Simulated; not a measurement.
# Pt8Y4, r2SCAN: a self-consistent calculation at fixed positions

Program: an electronic-structure code (development build), plane waves with its own PAW datasets. The cell is a slab in vacuum. It was generated, and needn't be a real material.

## Input

Lengths are in Å, energies in eV and positions fractional. Keys for the starting density, mixing and convergence are left out.

```yaml
crystal:
  lattice:
    - [5.389042, 0.0, 0.0]
    - [2.672755, -4.677231, 0.0]
    - [0.0, 0.0, 21.564358]
  atoms:
    - { symbol: Pt, position: [0.695067, 0.721594, 0.039629] }
    - { symbol: Pt, position: [0.989953, 0.001858, 0.238154] }
    - { symbol: Pt, position: [0.67384, 0.276938, 0.030345] }
    - { symbol: Pt, position: [0.043099, 0.529127, 0.24806] }
    - { symbol: Pt, position: [0.810954, 0.860571, 0.151298] }
    - { symbol: Pt, position: [0.158373, 0.226817, 0.370204] }
    - { symbol: Pt, position: [0.16513, 0.742941, 0.028532] }
    - { symbol: Pt, position: [0.504112, 0.048565, 0.245696] }
    - { symbol: "Y", position: [0.259105, 0.173841, 0.114108] }
    - { symbol: "Y", position: [0.484467, 0.541056, 0.327222] }
    - { symbol: "Y", position: [0.518723, 0.497751, 0.16916] }
    - { symbol: "Y", position: [0.834095, 0.913286, 0.369511] }
kpoints:
  mp_grid: { grid: [4, 4, 1], shift: [0.5, 0.5, 0.0] }
magnetization:
  spin_polarized: false
scf:
  occupations: { method: fermi_dirac }
  lower_state_search: "off"
hamiltonian:
  pseudopotentials: { kind: paw }
  xc: r2scan
basis:
  ecutwfc: 500
```

## Result

- Free energy: -115737.3283 eV per cell, -9644.7774 eV per atom (its zero depends on the PAW datasets)
- Energy extrapolated to zero smearing: -115737.1978 eV per cell
- Valence electrons: 188
- k-points at the start of the run: 8
- Spin: not polarised

Electrons near each atom are the smooth valence density's integral over a sphere (radii in Å: Pt 1.40, Y 1.40). The spheres may overlap, only waves up to 11 Å⁻¹ are summed, and the values aren't ionic charges.

| Atom | Electrons |
|---|---|
| Pt 1 | 17.05 |
| Pt 2 | 17.35 |
| Pt 3 | 16.96 |
| Pt 4 | 17.24 |
| Pt 5 | 17.35 |
| Pt 6 | 16.83 |
| Pt 7 | 16.88 |
| Pt 8 | 17.26 |
| Y 9 | 8.86 |
| Y 10 | 8.82 |
| Y 11 | 8.88 |
| Y 12 | 8.82 |

Long-wave Fourier components of the smooth valence density, as its integral over the cell times exp(-iG·r), in electrons:

| h k l | d, Å | Re | Im |
|---|---|---|---|
| 0 0 1 | 21.564 | 53.5 | -126 |
| 0 0 2 | 10.782 | -21.3 | -23.9 |
| 0 0 3 | 7.188 | 33.3 | -6.96 |
| 0 0 4 | 5.391 | 25.7 | -22.8 |
| 1 0 0 | 4.679 | 11.2 | 11.5 |
| 0 1 0 | 4.677 | 14.8 | 8.02 |
| 1 1 0 | 4.660 | -8.65 | 22.4 |
| 1 0 1 | 4.573 | -5.74 | 8.30 |
| 1 0 -1 | 4.573 | -11.5 | 32.3 |
| 0 1 1 | 4.571 | -2.20 | 5.81 |
| 0 1 -1 | 4.571 | -2.24 | 37.1 |
| 1 1 1 | 4.555 | 29.6 | 27.4 |
| 1 1 -1 | 4.555 | -4.84 | -3.31 |
| 0 0 5 | 4.313 | 34.6 | -30.7 |

This state isn't known to be the ground state.
